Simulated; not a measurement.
# MgN2Be2, PBE: a self-consistent calculation at fixed positions

Program: an electronic-structure code (development build), plane waves with its own PAW datasets. The cell matches entry 1535035 of the Crystallography Open Database, at 1.002 times its volume per atom.

## Input

Lengths are in Å, energies in eV and positions fractional. Keys for the starting density, mixing and convergence are left out.

```yaml
crystal:
  lattice:
    - [1.478794, 2.561342, 0.0]
    - [-1.478794, 2.561342, 0.0]
    - [0.0, 0.0, 5.09194]
  atoms:
    - { symbol: Mg, position: [0.0, 0.0, 0.0] }
    - { symbol: "N", position: [0.33333, 0.33334, 0.2759] }
    - { symbol: "N", position: [0.66667, 0.66666, 0.7241] }
    - { symbol: Be, position: [0.33333, 0.33334, 0.622] }
    - { symbol: Be, position: [0.66667, 0.66666, 0.378] }
kpoints:
  mp_grid: { grid: [7, 7, 4], shift: [0.0, 0.0, 0.5] }
magnetization:
  spin_polarized: false
scf:
  occupations: { method: fermi_dirac, width: 0.0154 }
  lower_state_search: "off"
hamiltonian:
  pseudopotentials: { kind: paw }
  xc: pbe
basis:
  ecutwfc: 420
```

## Result

- Free energy: -2882.4725 eV per cell, -576.4945 eV per atom (its zero depends on the PAW datasets)
- Energy extrapolated to zero smearing: -2882.4725 eV per cell
- Valence electrons: 24
- k-points at the start of the run: 24
- Spin: not polarised

Electrons near each atom are the smooth valence density's integral over a sphere (radii in Å: Mg 1.40, N 1.02, Be 1.31). The spheres may overlap, only waves up to 11 Å⁻¹ are summed, and the values aren't ionic charges.

| Atom | Electrons |
|---|---|
| Mg 1 | 9.64 |
| N 2 | 5.13 |
| N 3 | 5.13 |
| Be 4 | 3.58 |
| Be 5 | 3.58 |

Long-wave Fourier components of the smooth valence density, as the integral over the cell of the density times exp(-iG·r), in electrons:

| h k l | d, Å | Re | Im |
|---|---|---|---|
| 0 0 1 | 5.092 | 5.27 | 0.00 |
| 1 1 0 | 2.561 | 3.19 | 0.00 |
| 0 1 0 | 2.561 | 3.19 | 0.00 |
| 1 0 0 | 2.561 | 3.19 | 0.00 |
| 0 0 2 | 2.546 | 0.84 | 0.00 |
| 1 1 1 | 2.288 | 11.1 | 0.00 |
| 1 1 -1 | 2.288 | 2.62 | 0.00 |
| 0 1 1 | 2.288 | 2.62 | 0.00 |
| 0 1 -1 | 2.288 | 11.1 | 0.00 |
| 1 0 1 | 2.288 | 2.62 | 0.00 |
| 1 0 -1 | 2.288 | 11.1 | 0.00 |
| 1 1 2 | 1.806 | 6.08 | 0.00 |
| 1 1 -2 | 1.806 | 7.85 | 0.00 |
| 0 1 2 | 1.806 | 7.85 | 0.00 |

This state isn't known to be the ground state.
